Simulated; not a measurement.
# Se2Rh2, PBE: a self-consistent calculation at fixed positions

Program: an electronic-structure code (development build), plane waves with its own PAW datasets. The cell is strained, with displaced atoms. It was generated, and needn't be a real material.

## Input

Lengths are in Å, energies in eV and positions fractional. Keys for the starting density, mixing and convergence are left out.

```yaml
crystal:
  lattice:
    - [1.857025, 3.223125, 0.007423]
    - [-1.810715, 3.196387, 0.049704]
    - [-0.064059, 0.04997, 5.453297]
  atoms:
    - { symbol: Se, position: [0.322797, 0.339151, 0.241657] }
    - { symbol: Se, position: [0.689345, 0.670519, 0.779888] }
    - { symbol: Rh, position: [0.005306, 0.997262, 0.007073] }
    - { symbol: Rh, position: [0.991248, 0.00363, 0.497106] }
kpoints:
  mp_grid: { grid: [6, 6, 4], shift: [0.5, 0.5, 0.5] }
magnetization:
  spin_polarized: false
scf:
  occupations: { method: gaussian, width: 0.0797 }
  lower_state_search: "off"
hamiltonian:
  pseudopotentials: { kind: paw }
  xc: pbe
basis:
  ecutwfc: 420
```

## Result

- Free energy: -23744.4753 eV per cell, -5936.1188 eV per atom (its zero depends on the PAW datasets)
- Energy extrapolated to zero smearing: -23744.4719 eV per cell
- Valence electrons: 66
- k-points at the start of the run: 72
- Spin: not polarised

Electrons near each atom are the smooth valence density's integral over a sphere (radii in Å: Se 1.40, Rh 1.40). The spheres may overlap, only waves up to 11 Å⁻¹ are summed, and the values aren't ionic charges.

| Atom | Electrons |
|---|---|
| Se 1 | 15.37 |
| Se 2 | 15.34 |
| Rh 3 | 16.69 |
| Rh 4 | 16.39 |

Long-wave Fourier components of the smooth valence density, as its integral over the cell times exp(-iG·r), in electrons:

| h k l | d, Å | Re | Im |
|---|---|---|---|
| 0 0 1 | 5.452 | 3.30 | -1.14 |
| 1 1 0 | 3.209 | 9.48 | 1.09 |
| 1 0 0 | 3.204 | 13.4 | 0.60 |
| 0 1 0 | 3.164 | 11.1 | 0.29 |
| 1 1 1 | 2.788 | 15.1 | -3.19 |
| 1 0 -1 | 2.776 | 17.6 | 0.27 |
| 0 1 1 | 2.772 | -18.7 | 1.61 |
| 1 0 1 | 2.749 | -19.4 | 0.55 |
| 1 1 -1 | 2.744 | -17.9 | 0.17 |
| 0 0 2 | 2.726 | 0.21 | 2.16 |
| 0 1 -1 | 2.702 | 16.0 | 1.61 |
| 1 1 2 | 2.096 | 26.4 | -2.74 |
| 0 1 2 | 2.096 | 18.9 | -1.17 |
| 1 0 -2 | 2.088 | 24.2 | 1.49 |

This state isn't known to be the ground state.
